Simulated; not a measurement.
# Os2Ga2La, LDA: a self-consistent calculation at fixed positions

Program: an electronic-structure code (development build), plane waves with its own PAW datasets. The cell is a known structure type with other elements put in, then strained and with its atoms displaced. It was generated, and needn't be a real material.

## Input

Lengths are in Å, energies in eV and positions fractional. Keys for the starting density, mixing and convergence are left out.

```yaml
crystal:
  lattice:
    - [-0.025275, 4.343541, 0.010115]
    - [4.294202, -0.025275, -0.016492]
    - [2.154219, 2.147016, -5.162996]
  atoms:
    - { symbol: Os, position: [0.747702, 0.234396, 0.499033] }
    - { symbol: Os, position: [0.268776, 0.772518, 0.487103] }
    - { symbol: Ga, position: [0.377523, 0.393484, 0.226604] }
    - { symbol: Ga, position: [0.62059, 0.639031, 0.752156] }
    - { symbol: La, position: [0.002532, 0.995962, 0.00182] }
kpoints:
  mp_grid: { grid: [5, 5, 4], shift: [0.5, 0.5, 0.0] }
magnetization:
  spin_polarized: false
scf:
  occupations: { method: fermi_dirac, width: 0.0395 }
  lower_state_search: "off"
hamiltonian:
  pseudopotentials: { kind: paw }
  xc: lda
basis:
  ecutwfc: 420
```

## Result

- Free energy: -35727.4620 eV per cell, -7145.4924 eV per atom (its zero depends on the PAW datasets)
- Energy extrapolated to zero smearing: -35727.4469 eV per cell
- Valence electrons: 69
- k-points at the start of the run: 51
- Spin: not polarised

Electrons near each atom are the smooth valence density's integral over a sphere (radii in Å: Os 1.40, Ga 1.40, La 1.40). The spheres may overlap, only waves up to 11 Å⁻¹ are summed, and the values aren't ionic charges.

| Atom | Electrons |
|---|---|
| Os 1 | 14.80 |
| Os 2 | 14.79 |
| Ga 3 | 12.54 |
| Ga 4 | 12.61 |
| La 5 | 8.19 |

Long-wave Fourier components of the smooth valence density, as its integral over the cell times exp(-iG·r), in electrons:

| h k l | d, Å | Re | Im |
|---|---|---|---|
| 0 0 1 | 5.160 | -16.9 | -1.12 |
| 1 0 0 | 4.010 | -10.6 | -0.10 |
| 1 0 1 | 3.997 | -8.92 | -1.31 |
| 0 1 1 | 3.975 | -11.6 | 0.60 |
| 0 1 0 | 3.954 | -6.15 | 1.61 |
| 1 -1 0 | 3.071 | 3.94 | 2.40 |
| 1 1 1 | 3.036 | 4.24 | -0.01 |
| 1 0 -1 | 2.703 | 15.7 | -0.83 |
| 0 1 2 | 2.695 | 14.1 | 0.37 |
| 1 0 2 | 2.691 | 13.5 | 1.31 |
| 0 1 -1 | 2.675 | 11.3 | -1.54 |
| 1 -1 -1 | 2.649 | 20.3 | -1.21 |
| 1 -1 1 | 2.629 | 19.8 | 0.26 |
| 1 1 2 | 2.619 | 20.6 | 0.26 |

This state isn't known to be the ground state.
